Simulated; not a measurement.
# La4Fe4P4O4, PBE +U: a self-consistent calculation at fixed positions

Program: an electronic-structure code (development build), plane waves with its own PAW datasets. The cell is a known structure type with other elements put in, at an estimated volume. It was generated, and needn't be a real material.

## Input

Lengths are in Å, energies in eV and positions fractional. Keys for the starting density, mixing and convergence are left out.

```yaml
crystal:
  lattice:
    - [4.01295156, 4.01295156, 0.0]
    - [0.0, 4.01295156, 8.69242644]
    - [4.01295156, 0.0, 8.69242644]
  atoms:
    - { symbol: La, position: [0.17923, 0.07077, 0.07077], spin: 0.0 }
    - { symbol: La, position: [0.67923, 0.57077, 0.57077], spin: 0.0 }
    - { symbol: La, position: [0.32077, 0.42923, 0.42923], spin: 0.0 }
    - { symbol: La, position: [0.82077, 0.92923, 0.92923], spin: 0.0 }
    - { symbol: Fe, position: [0.25, 0.0, 0.5], spin: 4.0 }
    - { symbol: Fe, position: [0.75, 0.5, 0.0], spin: -4.0 }
    - { symbol: Fe, position: [0.25, 0.5, 0.0], spin: 4.0 }
    - { symbol: Fe, position: [0.75, 0.0, 0.5], spin: -4.0 }
    - { symbol: P, position: [0.4244, 0.8256, 0.8256], spin: 0.0 }
    - { symbol: P, position: [0.9244, 0.3256, 0.3256], spin: 0.0 }
    - { symbol: P, position: [0.0756, 0.6744, 0.6744], spin: 0.0 }
    - { symbol: P, position: [0.5756, 0.1744, 0.1744], spin: 0.0 }
    - { symbol: O, position: [0.0, 0.25, 0.75], spin: 0.0 }
    - { symbol: O, position: [0.5, 0.75, 0.25], spin: 0.0 }
    - { symbol: O, position: [0.0, 0.75, 0.25], spin: 0.0 }
    - { symbol: O, position: [0.5, 0.25, 0.75], spin: 0.0 }
kpoints:
  mp_grid: { grid: [4, 4, 4], shift: [0.0, 0.0, 0.0] }
magnetization:
  spin_polarized: true
scf:
  occupations: { method: fermi_dirac }
hamiltonian:
  pseudopotentials: { kind: paw }
  xc: pbe
  hubbard: { projectors: atomic, sites: [{ species: Fe, l: d, u_eff: 6.2 }] }
basis:
  ecutwfc: 420
```

## Result

- Free energy: -48222.5818 eV per cell, -3013.9114 eV per atom (its zero depends on the PAW datasets)
- Energy extrapolated to zero smearing: -48222.5534 eV per cell
- Valence electrons: 152
- k-points at the start of the run: 36 (the crystal's symmetry wasn't imposed)
- Spin: collinear
- Total spin moment of the cell: about 0.0 μB

Electrons near each atom are the smooth valence density's integral over a sphere (radii in Å: La 1.40, Fe 1.40, P 1.39, O 0.95). The spheres may overlap, only waves up to 11 Å⁻¹ are summed, and the values aren't ionic charges. The spin moments are the program's own, from other spheres that don't overlap.

| Atom | Electrons | Spin moment, μB |
|---|---|---|
| La 1 | 8.31 | 0.00 |
| La 2 | 8.31 | 0.00 |
| La 3 | 8.31 | 0.00 |
| La 4 | 8.31 | 0.00 |
| Fe 5 | 15.61 | 2.88 |
| Fe 6 | 15.61 | -2.88 |
| Fe 7 | 15.61 | 2.88 |
| Fe 8 | 15.61 | -2.88 |
| P 9 | 4.69 | 0.00 |
| P 10 | 4.69 | 0.00 |
| P 11 | 4.69 | 0.00 |
| P 12 | 4.69 | 0.00 |
| O 13 | 5.73 | 0.00 |
| O 14 | 5.73 | 0.00 |
| O 15 | 5.73 | 0.00 |
| O 16 | 5.73 | 0.00 |

Long-wave Fourier components of the smooth valence density, as its integral over the cell times exp(-iG·r), in electrons:

| h k l | d, Å | Re | Im |
|---|---|---|---|
| 0 1 1 | 8.692 | -24.0 | 0.00 |
| 0 2 2 | 4.346 | 65.5 | 0.00 |
| 1 2 1 | 3.643 | -8.40 | 0.00 |
| 1 0 -1 | 3.643 | 8.40 | 0.00 |
| 1 1 2 | 3.643 | -8.14 | 0.00 |
| 1 -1 0 | 3.643 | 8.14 | 0.00 |
| 1 -2 -1 | 2.948 | 22.1 | 0.00 |
| 1 2 3 | 2.948 | -22.1 | 0.00 |
| 1 3 2 | 2.948 | -21.9 | 0.00 |
| 1 -1 -2 | 2.948 | 21.9 | 0.00 |
| 0 3 3 | 2.897 | -34.1 | 0.00 |
| 0 1 -1 | 2.838 | -40.6 | 0.00 |
| 2 1 1 | 2.838 | 40.8 | 0.00 |
| 0 0 2 | 2.697 | 31.0 | 0.00 |

This state isn't known to be the ground state.
